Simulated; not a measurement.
# Pu, PBE: a self-consistent calculation at fixed positions

Program: an electronic-structure code (development build), plane waves with its own PAW datasets. The cell is a known structure type with other elements put in, at an estimated volume. It was generated, and needn't be a real material.

## Input

Lengths are in Å, energies in eV and positions fractional. Keys for the starting density, mixing and convergence are left out.

```yaml
crystal:
  lattice:
    - [-1.981856, 1.981856, 1.634968]
    - [1.981856, -1.981856, 1.634968]
    - [1.981856, 1.981856, -1.634968]
  atoms:
    - { symbol: Pu, position: [0.0, 0.0, 0.0] }
kpoints:
  mp_grid: { grid: [7, 7, 6], shift: [0.5, 0.5, 0.0] }
magnetization:
  spin_polarized: false
scf:
  occupations: { method: gaussian, width: 0.0419 }
  lower_state_search: "off"
hamiltonian:
  pseudopotentials: { kind: paw }
  xc: pbe
basis:
  ecutwfc: 420
```

## Result

- Free energy: -15070.0868 eV per cell, -15070.0868 eV per atom (its zero depends on the PAW datasets)
- Energy extrapolated to zero smearing: -15070.0828 eV per cell
- Valence electrons: 16
- k-points at the start of the run: 88
- Spin: not polarised

Electrons near each atom are the smooth valence density's integral over a sphere (radii in Å: Pu 1.40). The spheres may overlap, only waves up to 11 Å⁻¹ are summed, and the values aren't ionic charges.

| Atom | Electrons |
|---|---|
| Pu 1 | 13.41 |

Long-wave Fourier components of the smooth valence density, as the integral over the cell of the density times exp(-iG·r), in electrons:

| h k l | d, Å | Re | Im |
|---|---|---|---|
| 0 0 1 | 2.803 | 6.67 | 0.00 |
| 1 -1 0 | 2.803 | 6.67 | 0.00 |
| 0 1 0 | 2.522 | 5.59 | 0.00 |
| 0 1 -1 | 2.522 | 5.59 | 0.00 |
| 1 0 0 | 2.522 | 5.59 | 0.00 |
| 1 0 -1 | 2.522 | 5.59 | 0.00 |
| 1 -1 1 | 1.982 | 3.33 | 0.00 |
| 1 -1 -1 | 1.982 | 3.33 | 0.00 |
| 1 1 -1 | 1.635 | 1.74 | 0.00 |
| 0 1 1 | 1.558 | 1.37 | 0.00 |
| 0 1 -2 | 1.558 | 1.37 | 0.00 |
| 1 0 1 | 1.558 | 1.37 | 0.00 |
| 1 0 -2 | 1.558 | 1.37 | 0.00 |
| 2 -1 0 | 1.558 | 1.37 | 0.00 |

This state isn't known to be the ground state.
